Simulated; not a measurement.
# Co6MgP4, r2SCAN: a self-consistent calculation at fixed positions

Program: an electronic-structure code (development build), plane waves with its own PAW datasets. The cell is strained, with displaced atoms. It was generated, and needn't be a real material.

## Input

Lengths are in Å, energies in eV and positions fractional. Keys for the starting density, mixing and convergence are left out.

```yaml
crystal:
  lattice:
    - [3.444688, 5.799174, 0.042993]
    - [-3.394, 5.76991, -0.082905]
    - [0.064387, -0.011785, 3.506853]
  atoms:
    - { symbol: Co, position: [0.541863, 0.922274, 0.980421] }
    - { symbol: Co, position: [0.940404, 0.51664, 0.991414] }
    - { symbol: Co, position: [0.563331, 0.53781, 0.027489] }
    - { symbol: Co, position: [0.210023, 0.59704, 0.496932] }
    - { symbol: Co, position: [0.585614, 0.202073, 0.486758] }
    - { symbol: Co, position: [0.189458, 0.190025, 0.438844] }
    - { symbol: Mg, position: [0.988612, 0.991037, 0.013406] }
    - { symbol: P, position: [0.794191, 0.376093, 0.509873] }
    - { symbol: P, position: [0.391705, 0.829651, 0.503937] }
    - { symbol: P, position: [0.825261, 0.806855, 0.484484] }
    - { symbol: P, position: [0.321735, 0.35994, 0.032757] }
kpoints:
  mp_grid: { grid: [3, 3, 5], shift: [0.5, 0.5, 0.0] }
magnetization:
  spin_polarized: false
scf:
  occupations: { method: gaussian, width: 0.2181 }
  lower_state_search: "off"
hamiltonian:
  pseudopotentials: { kind: paw }
  xc: r2scan
basis:
  ecutwfc: 500
```

## Result

- Free energy: -35756.1638 eV per cell, -3250.5603 eV per atom (its zero depends on the PAW datasets)
- Energy extrapolated to zero smearing: -35756.0750 eV per cell
- Valence electrons: 132
- k-points at the start of the run: 23
- Spin: not polarised

Electrons near each atom are the smooth valence density's integral over a sphere (radii in Å: Co 1.39, Mg 1.40, P 1.39). The spheres may overlap, only waves up to 11 Å⁻¹ are summed, and the values aren't ionic charges.

| Atom | Electrons |
|---|---|
| Co 1 | 17.10 |
| Co 2 | 17.03 |
| Co 3 | 17.13 |
| Co 4 | 17.16 |
| Co 5 | 17.10 |
| Co 6 | 17.07 |
| Mg 7 | 8.89 |
| P 8 | 5.05 |
| P 9 | 5.07 |
| P 10 | 4.88 |
| P 11 | 5.29 |

Long-wave Fourier components of the smooth valence density, as its integral over the cell times exp(-iG·r), in electrons:

| h k l | d, Å | Re | Im |
|---|---|---|---|
| 1 0 0 | 5.908 | -11.7 | -3.93 |
| 0 1 0 | 5.862 | -12.4 | -6.05 |
| 1 1 0 | 5.784 | -12.7 | 2.43 |
| 0 0 1 | 3.505 | 3.45 | -7.65 |
| 1 -1 0 | 3.417 | -7.41 | 0.78 |
| 2 1 0 | 3.371 | -4.56 | 0.39 |
| 1 2 0 | 3.346 | -7.93 | 2.48 |
| 0 1 -1 | 3.056 | -0.05 | 22.6 |
| 1 0 1 | 3.052 | -6.48 | 26.0 |
| 1 1 -1 | 3.007 | -4.99 | -24.1 |
| 1 1 1 | 2.988 | -9.16 | -26.3 |
| 1 0 -1 | 2.978 | 1.92 | 26.5 |
| 0 1 1 | 2.963 | -11.2 | 23.4 |
| 2 0 0 | 2.954 | 18.4 | -26.3 |

This state isn't known to be the ground state.
